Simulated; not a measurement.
# BiS2, PBE: a self-consistent calculation at fixed positions

Program: an electronic-structure code (development build), plane waves with its own PAW datasets. The cell is a crystal's, with a point defect. It was generated, and needn't be a real material.

## Input

Lengths are in Å, energies in eV and positions fractional. Keys for the starting density, mixing and convergence are left out.

```yaml
crystal:
  lattice:
    - [2.025773, 3.503711, -0.01517]
    - [-2.013352, 3.49654, 0.03588]
    - [-0.094828, -2.312177, 7.135369]
  atoms:
    - { symbol: Bi, position: [0.004737, 0.041436, 0.034808] }
    - { symbol: S, position: [0.310951, 0.153444, 0.75557] }
    - { symbol: S, position: [0.765773, 0.695716, 0.226016] }
kpoints:
  mp_grid: { grid: [5, 5, 3], shift: [0.5, 0.0, 0.5] }
magnetization:
  spin_polarized: false
scf:
  occupations: { method: fermi_dirac }
  lower_state_search: "off"
hamiltonian:
  pseudopotentials: { kind: paw }
  xc: pbe
basis:
  ecutwfc: 420
```

## Result

- Free energy: -14200.1710 eV per cell, -4733.3903 eV per atom (its zero depends on the PAW datasets)
- Energy extrapolated to zero smearing: -14200.1007 eV per cell
- Valence electrons: 27
- k-points at the start of the run: 38
- Spin: not polarised

Electrons near each atom are the smooth valence density's integral over a sphere (radii in Å: Bi 1.40, S 1.32). The spheres may overlap, only waves up to 11 Å⁻¹ are summed, and the values aren't ionic charges.

| Atom | Electrons |
|---|---|
| Bi 1 | 12.65 |
| S 2 | 4.97 |
| S 3 | 5.23 |

Long-wave Fourier components of the smooth valence density, as its integral over the cell times exp(-iG·r), in electrons:

| h k l | d, Å | Re | Im |
|---|---|---|---|
| 0 0 1 | 7.141 | 13.6 | -2.69 |
| 0 0 2 | 3.570 | 1.91 | -4.63 |
| 0 1 0 | 3.461 | 9.33 | -1.81 |
| 1 1 -1 | 3.451 | 8.35 | -0.77 |
| 1 0 0 | 3.447 | 8.02 | 0.00 |
| 1 0 -1 | 3.349 | 2.66 | 3.44 |
| 1 1 0 | 3.333 | 2.36 | -3.89 |
| 0 1 -1 | 3.296 | 3.23 | -2.73 |
| 0 1 1 | 2.959 | 11.3 | -0.97 |
| 1 1 -2 | 2.922 | 12.4 | 1.71 |
| 1 0 1 | 2.907 | 12.0 | -2.74 |
| 1 0 -2 | 2.738 | 6.20 | 2.85 |
| 1 1 1 | 2.719 | 5.59 | -3.52 |
| 0 1 -2 | 2.675 | 5.51 | 0.68 |

This state isn't known to be the ground state.
